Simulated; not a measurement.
# Se8Al4Li4, LDA: a self-consistent calculation at fixed positions

Program: an electronic-structure code (development build), plane waves with its own PAW datasets. The cell is strained, with displaced atoms. It was generated, and needn't be a real material.

## Input

Lengths are in Å, energies in eV and positions fractional. Keys for the starting density, mixing and convergence are left out.

```yaml
crystal:
  lattice:
    - [6.765481, 0.036877, 0.022816]
    - [0.044677, 8.353371, -0.129105]
    - [0.021815, -0.101893, 6.59952]
  atoms:
    - { symbol: Se, position: [0.07993, 0.112432, 0.643939] }
    - { symbol: Se, position: [0.918693, 0.885791, 0.134601] }
    - { symbol: Se, position: [0.391847, 0.647612, 0.124665] }
    - { symbol: Se, position: [0.578951, 0.354643, 0.600764] }
    - { symbol: Se, position: [0.357835, 0.13407, 0.126802] }
    - { symbol: Se, position: [0.615728, 0.857323, 0.613123] }
    - { symbol: Se, position: [0.098325, 0.661681, 0.591635] }
    - { symbol: Se, position: [0.921743, 0.349835, 0.110331] }
    - { symbol: Al, position: [0.083891, 0.111489, 0.029769] }
    - { symbol: Al, position: [0.889357, 0.854168, 0.477109] }
    - { symbol: Al, position: [0.43688, 0.631654, 0.502678] }
    - { symbol: Al, position: [0.539792, 0.357152, 0.977099] }
    - { symbol: Li, position: [0.110875, 0.633985, 0.02723] }
    - { symbol: Li, position: [0.910499, 0.370514, 0.484119] }
    - { symbol: Li, position: [0.391989, 0.10511, 0.496522] }
    - { symbol: Li, position: [0.61241, 0.867842, 0.02106] }
kpoints:
  mp_grid: { grid: [3, 2, 3], shift: [0.0, 0.5, 0.0] }
magnetization:
  spin_polarized: false
scf:
  occupations: { method: gaussian, width: 0.2196 }
  lower_state_search: "off"
hamiltonian:
  pseudopotentials: { kind: paw }
  xc: lda
basis:
  ecutwfc: 420
```

## Result

- Free energy: -45936.6697 eV per cell, -2871.0419 eV per atom (its zero depends on the PAW datasets)
- Energy extrapolated to zero smearing: -45936.6697 eV per cell
- Valence electrons: 152
- k-points at the start of the run: 9
- Spin: not polarised

Electrons near each atom are the smooth valence density's integral over a sphere (radii in Å: Se 1.40, Al 1.40, Li 1.40). The spheres may overlap, only waves up to 11 Å⁻¹ are summed, and the values aren't ionic charges.

| Atom | Electrons |
|---|---|
| Se 1 | 15.06 |
| Se 2 | 15.31 |
| Se 3 | 15.12 |
| Se 4 | 15.05 |
| Se 5 | 15.38 |
| Se 6 | 15.34 |
| Se 7 | 15.20 |
| Se 8 | 15.08 |
| Al 9 | 2.92 |
| Al 10 | 2.73 |
| Al 11 | 2.12 |
| Al 12 | 1.82 |
| Li 13 | 3.21 |
| Li 14 | 2.80 |
| Li 15 | 2.93 |
| Li 16 | 2.91 |

Long-wave Fourier components of the smooth valence density, as the integral over the cell of the density times exp(-iG·r), in electrons:

| h k l | d, Å | Re | Im |
|---|---|---|---|
| 0 1 0 | 8.350 | 7.76 | 1.98 |
| 1 0 0 | 6.765 | 6.04 | -5.71 |
| 0 0 1 | 6.597 | -2.80 | -4.81 |
| 1 1 0 | 5.285 | 5.24 | -0.67 |
| 0 1 -1 | 5.256 | 0.52 | -5.01 |
| 1 -1 0 | 5.229 | 5.79 | 1.34 |
| 0 1 1 | 5.100 | 1.84 | -2.26 |
| 1 0 1 | 4.739 | -0.58 | -7.92 |
| 1 0 -1 | 4.707 | 8.96 | -3.90 |
| 0 2 0 | 4.175 | -17.8 | 0.58 |
| 1 1 -1 | 4.153 | -0.49 | -8.95 |
| 1 -1 1 | 4.148 | 2.98 | 9.98 |
| 1 1 1 | 4.096 | -2.17 | -6.06 |
| 1 -1 -1 | 4.049 | -0.88 | 5.45 |

This state isn't known to be the ground state.
